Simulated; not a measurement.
# Tl2Sb2Zr2, a composed functional: a self-consistent calculation at fixed positions

Program: an electronic-structure code (development build), plane waves with its own PAW datasets. The cell is disordered. It was generated, and needn't be a real material.

## Input

Lengths are in Å, energies in eV and positions fractional. Keys for the starting density, mixing and convergence are left out.

```yaml
crystal:
  lattice:
    - [5.966362, -0.22323, -0.041566]
    - [-0.619293, 5.482678, -0.482701]
    - [-0.070312, -0.805645, 5.064953]
  atoms:
    - { symbol: Tl, position: [0.606402, 0.009541, 0.704024] }
    - { symbol: Tl, position: [0.39389, 0.958148, 0.174715] }
    - { symbol: Sb, position: [0.817464, 0.300644, 0.254508] }
    - { symbol: Sb, position: [0.968118, 0.852964, 0.399834] }
    - { symbol: Zr, position: [0.361469, 0.493912, 0.354654] }
    - { symbol: Zr, position: [0.012721, 0.559308, 0.828773] }
kpoints:
  mp_grid: { grid: [3, 4, 4], shift: [0.5, 0.0, 0.0] }
magnetization:
  spin_polarized: false
scf:
  occupations: { method: fermi_dirac, width: 0.0123 }
  lower_state_search: "off"
hamiltonian:
  pseudopotentials: { kind: paw }
  xc: { exchange: r2scan, correlation: pbe }
basis:
  ecutwfc: 500
```

## Result

- Free energy: -44297.1100 eV per cell, -7382.8517 eV per atom (its zero depends on the PAW datasets)
- Energy extrapolated to zero smearing: -44297.1095 eV per cell
- Valence electrons: 80
- k-points at the start of the run: 26
- Spin: not polarised

Electrons near each atom are the smooth valence density's integral over a sphere (radii in Å: Tl 1.40, Sb 1.40, Zr 1.40). The spheres may overlap, only waves up to 11 Å⁻¹ are summed, and the values aren't ionic charges.

| Atom | Electrons |
|---|---|
| Tl 1 | 11.43 |
| Tl 2 | 11.57 |
| Sb 3 | 13.23 |
| Sb 4 | 13.20 |
| Zr 5 | 9.89 |
| Zr 6 | 9.85 |

Long-wave Fourier components of the smooth valence density, as its integral over the cell times exp(-iG·r), in electrons:

| h k l | d, Å | Re | Im |
|---|---|---|---|
| 1 0 0 | 5.897 | 4.21 | 5.89 |
| 0 1 0 | 5.311 | 6.07 | 3.20 |
| 0 0 1 | 4.972 | -9.53 | -17.7 |
| 1 -1 0 | 4.294 | -21.4 | -0.88 |
| 0 1 -1 | 4.176 | 2.91 | -4.32 |
| 1 0 -1 | 3.903 | -0.31 | -2.18 |
| 1 0 1 | 3.707 | -6.03 | -3.36 |
| 1 1 0 | 3.671 | -1.23 | 10.0 |
| 1 -1 1 | 3.542 | -17.6 | -5.22 |
| 1 1 -1 | 3.288 | 1.00 | 6.21 |
| 0 1 1 | 3.254 | -6.87 | -3.41 |
| 1 -1 -1 | 3.020 | -7.56 | 1.83 |
| 2 0 0 | 2.948 | 10.1 | 14.7 |
| 2 -1 0 | 2.768 | 3.41 | -18.1 |

This state isn't known to be the ground state.
